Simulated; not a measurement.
# IrCs2Te6, RPBE: a self-consistent calculation at fixed positions

Program: an electronic-structure code (development build), plane waves with its own PAW datasets. The cell is a known structure type with other elements put in, at an estimated volume. It was generated, and needn't be a real material.

## Input

Lengths are in Å, energies in eV and positions fractional. Keys for the starting density, mixing and convergence are left out.

```yaml
crystal:
  lattice:
    - [7.63934951, 0.0, 0.0]
    - [-3.81967475, 6.61587416, 0.0]
    - [0.0, 0.0, 6.12949502]
  atoms:
    - { symbol: Ir, position: [0.0, 0.0, 0.5] }
    - { symbol: Cs, position: [0.6667, 0.3333, 0.19957] }
    - { symbol: Cs, position: [0.3333, 0.6667, 0.80043] }
    - { symbol: Te, position: [0.1497, 0.2995, 0.2862] }
    - { symbol: Te, position: [0.7005, 0.8502, 0.2862] }
    - { symbol: Te, position: [0.1498, 0.8503, 0.2862] }
    - { symbol: Te, position: [0.2995, 0.1497, 0.7138] }
    - { symbol: Te, position: [0.8502, 0.7005, 0.7138] }
    - { symbol: Te, position: [0.8503, 0.1498, 0.7138] }
kpoints:
  mp_grid: { grid: [3, 3, 3], shift: [0.0, 0.0, 0.0] }
magnetization:
  spin_polarized: false
scf:
  occupations: { method: fermi_dirac, width: 0.0167 }
  lower_state_search: "off"
hamiltonian:
  pseudopotentials: { kind: paw }
  xc: rpbe
basis:
  ecutwfc: 420
```

## Result

- Free energy: -65239.7889 eV per cell, -7248.8654 eV per atom (its zero depends on the PAW datasets)
- Energy extrapolated to zero smearing: -65239.7821 eV per cell
- Valence electrons: 131
- k-points at the start of the run: 10
- Spin: not polarised

Electrons near each atom are the smooth valence density's integral over a sphere (radii in Å: Ir 1.40, Cs 1.40, Te 1.40). The spheres may overlap, only waves up to 11 Å⁻¹ are summed, and the values aren't ionic charges.

| Atom | Electrons |
|---|---|
| Ir 1 | 17.22 |
| Cs 2 | 6.72 |
| Cs 3 | 6.72 |
| Te 4 | 14.21 |
| Te 5 | 14.21 |
| Te 6 | 14.21 |
| Te 7 | 14.21 |
| Te 8 | 14.21 |
| Te 9 | 14.21 |

Long-wave Fourier components of the smooth valence density, as its integral over the cell times exp(-iG·r), in electrons:

| h k l | d, Å | Re | Im |
|---|---|---|---|
| 1 0 0 | 6.616 | 32.7 | 0.00 |
| 0 1 0 | 6.616 | 32.7 | 0.00 |
| 1 -1 0 | 6.616 | 32.7 | 0.00 |
| 0 0 1 | 6.130 | -29.3 | 0.00 |
| 0 1 1 | 4.496 | -12.4 | 0.00 |
| 0 1 -1 | 4.496 | -26.8 | 0.00 |
| 1 0 1 | 4.496 | -26.8 | 0.00 |
| 1 0 -1 | 4.496 | -12.4 | 0.00 |
| 1 -1 1 | 4.496 | -12.4 | 0.00 |
| 1 -1 -1 | 4.496 | -26.8 | 0.00 |
| 1 1 0 | 3.820 | 0.58 | -0.03 |
| 2 -1 0 | 3.820 | 0.58 | 0.03 |
| 1 -2 0 | 3.820 | 0.58 | -0.03 |
| 2 0 0 | 3.308 | -21.4 | 0.00 |

This state isn't known to be the ground state.
